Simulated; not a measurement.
# TmSb, r2SCAN: a self-consistent calculation at fixed positions

Program: an electronic-structure code (development build), plane waves with its own PAW datasets. The cell is a known structure type with other elements put in, at an estimated volume. It was generated, and needn't be a real material.

## Input

Lengths are in Å, energies in eV and positions fractional. Keys for the starting density, mixing and convergence are left out.

```yaml
crystal:
  lattice:
    - [0.0, 2.99995387, 2.99995387]
    - [2.99995387, 0.0, 2.99995387]
    - [2.99995387, 2.99995387, 0.0]
  atoms:
    - { symbol: Tm, position: [0.0, 0.0, 0.0], spin: 2.0 }
    - { symbol: Sb, position: [0.5, 0.5, 0.5] }
kpoints:
  mp_grid: { grid: [5, 5, 5], shift: [0.0, 0.0, 0.0] }
magnetization:
  spin_polarized: true
scf:
  occupations: { method: fermi_dirac }
hamiltonian:
  pseudopotentials: { kind: paw }
  xc: r2scan
basis:
  ecutwfc: 500
```

## Result

- Free energy: -19424.3478 eV per cell, -9712.1739 eV per atom (its zero depends on the PAW datasets)
- Energy extrapolated to zero smearing: -19424.3127 eV per cell
- Valence electrons: 38
- k-points at the start of the run: 63 (the crystal's symmetry wasn't imposed)
- Spin: collinear
- Total spin moment of the cell: about 1.7 μB

Electrons near each atom are the smooth valence density's integral over a sphere (radii in Å: Tm 1.40, Sb 1.40). The spheres may overlap, only waves up to 11 Å⁻¹ are summed, and the values aren't ionic charges. The spin moments are the program's own, from other spheres that don't overlap.

| Atom | Electrons | Spin moment, μB |
|---|---|---|
| Tm 1 | 20.82 | 1.73 |
| Sb 2 | 13.41 | -0.01 |

Long-wave Fourier components of the smooth valence density, as its integral over the cell times exp(-iG·r), in electrons:

| h k l | d, Å | Re | Im |
|---|---|---|---|
| 0 0 1 | 3.464 | 6.86 | 0.00 |
| 0 1 0 | 3.464 | 6.86 | 0.00 |
| 1 0 0 | 3.464 | 6.86 | 0.00 |
| 1 1 1 | 3.464 | 6.86 | 0.00 |
| 0 1 1 | 3.000 | 24.6 | 0.00 |
| 1 0 1 | 3.000 | 24.6 | 0.00 |
| 1 1 0 | 3.000 | 24.6 | 0.00 |
| 0 1 -1 | 2.121 | 18.4 | 0.00 |
| 1 0 -1 | 2.121 | 18.4 | 0.00 |
| 1 1 2 | 2.121 | 18.4 | 0.00 |
| 1 2 1 | 2.121 | 18.4 | 0.00 |
| 1 -1 0 | 2.121 | 18.4 | 0.00 |
| 2 1 1 | 2.121 | 18.4 | 0.00 |
| 1 1 -1 | 1.809 | 5.33 | 0.00 |

This state isn't known to be the ground state. An open f shell has many self-consistent states, and a run often ends in a higher one.
